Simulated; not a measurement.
# Cs2Br2F8, LDA with spin-orbit coupling: a self-consistent calculation at fixed positions

Program: an electronic-structure code (development build), plane waves with its own PAW datasets. The cell is strained, with displaced atoms. It was generated, and needn't be a real material.

## Input

Lengths are in Å, energies in eV and positions fractional. Keys for the starting density, mixing and convergence are left out.

```yaml
crystal:
  lattice:
    - [0.060928, 6.817847, 0.082091]
    - [5.394487, 0.049427, -0.007567]
    - [2.736128, 3.359531, -5.926799]
  atoms:
    - { symbol: Cs, position: [0.234736, 0.193251, 0.562314] }
    - { symbol: Cs, position: [0.765559, 0.811015, 0.443064] }
    - { symbol: Br, position: [0.516979, 0.00307, 0.991414] }
    - { symbol: Br, position: [0.982203, 0.475801, 0.999133] }
    - { symbol: F, position: [0.338843, 0.861506, 0.325641] }
    - { symbol: F, position: [0.657588, 0.127657, 0.702294] }
    - { symbol: F, position: [0.270418, 0.623599, 0.793147] }
    - { symbol: F, position: [0.910379, 0.604068, 0.758006] }
    - { symbol: F, position: [0.704519, 0.390468, 0.216418] }
    - { symbol: F, position: [0.071358, 0.4314, 0.234506] }
    - { symbol: F, position: [0.767168, 0.979552, 0.014805] }
    - { symbol: F, position: [0.237166, 0.989976, 0.026227] }
kpoints:
  mp_grid: { grid: [3, 4, 3], shift: [0.0, 0.5, 0.0] }
magnetization:
  noncollinear: true
  spin_orbit: true
scf:
  occupations: { method: fermi_dirac }
hamiltonian:
  pseudopotentials: { kind: paw_fr }
  xc: lda
basis:
  ecutwfc: 420
```

## Result

- Free energy: -22752.9793 eV per cell, -1896.0816 eV per atom (its zero depends on the PAW datasets)
- Energy extrapolated to zero smearing: -22752.9793 eV per cell
- Valence electrons: 88
- k-points at the start of the run: 18
- Spin: spinor wavefunctions, with every site's spin moment under 0.01 μB

Electrons near each atom are the smooth valence density's integral over a sphere (radii in Å: Cs 1.40, Br 1.40, F 0.96). The spheres may overlap, only waves up to 11 Å⁻¹ are summed, and the values aren't ionic charges.

| Atom | Electrons |
|---|---|
| Cs 1 | 6.68 |
| Cs 2 | 6.68 |
| Br 3 | 7.42 |
| Br 4 | 7.04 |
| F 5 | 6.64 |
| F 6 | 6.75 |
| F 7 | 6.71 |
| F 8 | 6.64 |
| F 9 | 6.74 |
| F 10 | 6.61 |
| F 11 | 6.73 |
| F 12 | 6.71 |

Long-wave Fourier components of the smooth valence density, as the integral over the cell of the density times exp(-iG·r), in electrons:

| h k l | d, Å | Re | Im |
|---|---|---|---|
| 1 0 0 | 5.981 | 4.27 | 1.34 |
| 0 0 1 | 5.963 | 10.6 | -0.95 |
| 1 0 1 | 5.856 | 3.02 | 1.46 |
| 0 1 1 | 4.920 | 0.49 | 0.09 |
| 0 1 0 | 4.909 | 5.08 | 2.46 |
| 1 1 1 | 4.267 | -16.1 | -0.49 |
| 1 -1 0 | 4.193 | -21.4 | -1.07 |
| 1 1 0 | 3.491 | -11.8 | 0.75 |
| 1 0 -1 | 3.471 | 4.23 | 1.04 |
| 1 -1 -1 | 3.458 | -8.09 | 0.42 |
| 1 1 2 | 3.449 | -8.10 | -0.84 |
| 2 0 1 | 3.408 | -2.21 | -1.11 |
| 1 -1 1 | 3.402 | -10.2 | 0.57 |
| 1 0 2 | 3.398 | 3.28 | -2.32 |

This state isn't known to be the ground state.
